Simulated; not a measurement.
# PbO6Ir8, PBE: a self-consistent calculation at fixed positions

Program: an electronic-structure code (development build), plane waves with its own PAW datasets. The cell is a known structure type with other elements put in, then strained and with its atoms displaced. It was generated, and needn't be a real material.

## Input

Lengths are in Å, energies in eV and positions fractional. Keys for the starting density, mixing and convergence are left out.

```yaml
crystal:
  lattice:
    - [5.797939, 0.07053, 0.040281]
    - [-2.837889, 5.089367, -0.029479]
    - [-0.00286, -3.426554, 5.435566]
  atoms:
    - { symbol: Pb, position: [0.978223, 0.00676, 0.015868] }
    - { symbol: O, position: [0.411818, 0.15359, 0.282186] }
    - { symbol: O, position: [0.119852, 0.553629, 0.24681] }
    - { symbol: O, position: [0.802585, 0.897995, 0.279238] }
    - { symbol: O, position: [0.644621, 0.857321, 0.740226] }
    - { symbol: O, position: [0.924187, 0.504856, 0.782186] }
    - { symbol: O, position: [0.226572, 0.167544, 0.762455] }
    - { symbol: Ir, position: [0.327065, 0.674666, 0.037511] }
    - { symbol: Ir, position: [0.641584, 0.286736, 0.938559] }
    - { symbol: Ir, position: [0.542195, 0.640376, 0.374768] }
    - { symbol: Ir, position: [0.725828, 0.198158, 0.357003] }
    - { symbol: Ir, position: [0.087671, 0.843322, 0.353112] }
    - { symbol: Ir, position: [0.508856, 0.382839, 0.649498] }
    - { symbol: Ir, position: [0.2225, 0.768614, 0.634444] }
    - { symbol: Ir, position: [0.922642, 0.152924, 0.624779] }
kpoints:
  mp_grid: { grid: [4, 4, 4], shift: [0.0, 0.0, 0.5] }
magnetization:
  spin_polarized: false
scf:
  occupations: { method: fermi_dirac }
  lower_state_search: "off"
hamiltonian:
  pseudopotentials: { kind: paw }
  xc: pbe
basis:
  ecutwfc: 420
```

## Result

- Free energy: -110747.8645 eV per cell, -7383.1910 eV per atom (its zero depends on the PAW datasets)
- Energy extrapolated to zero smearing: -110747.6575 eV per cell
- Valence electrons: 186
- k-points at the start of the run: 32
- Spin: not polarised

Electrons near each atom are the smooth valence density's integral over a sphere (radii in Å: Pb 1.40, O 0.95, Ir 1.40). The spheres may overlap, only waves up to 11 Å⁻¹ are summed, and the values aren't ionic charges.

| Atom | Electrons |
|---|---|
| Pb 1 | 12.36 |
| O 2 | 5.96 |
| O 3 | 6.20 |
| O 4 | 6.18 |
| O 5 | 5.78 |
| O 6 | 5.87 |
| O 7 | 5.93 |
| Ir 8 | 16.41 |
| Ir 9 | 16.30 |
| Ir 10 | 16.70 |
| Ir 11 | 17.59 |
| Ir 12 | 18.04 |
| Ir 13 | 16.87 |
| Ir 14 | 16.58 |
| Ir 15 | 17.77 |

Long-wave Fourier components of the smooth valence density, as its integral over the cell times exp(-iG·r), in electrons:

| h k l | d, Å | Re | Im |
|---|---|---|---|
| 0 0 1 | 5.429 | -17.9 | 0.67 |
| 0 1 -1 | 4.893 | -22.8 | 3.70 |
| 1 0 0 | 4.880 | -4.10 | 3.54 |
| 1 -1 0 | 4.756 | -8.61 | -0.74 |
| 0 1 0 | 4.329 | 6.23 | 0.85 |
| 1 0 -1 | 4.301 | -3.06 | -2.71 |
| 1 -1 1 | 4.284 | -0.52 | 3.49 |
| 1 0 1 | 3.198 | 1.70 | -3.57 |
| 0 1 -2 | 3.194 | -1.64 | -0.91 |
| 1 -1 -1 | 3.134 | -6.45 | 0.29 |
| 1 1 -1 | 2.974 | -15.8 | 4.20 |
| 1 -2 1 | 2.912 | -4.54 | 1.13 |
| 2 -1 0 | 2.898 | -13.9 | 9.27 |
| 1 -1 2 | 2.746 | 11.4 | 4.28 |

This state isn't known to be the ground state.
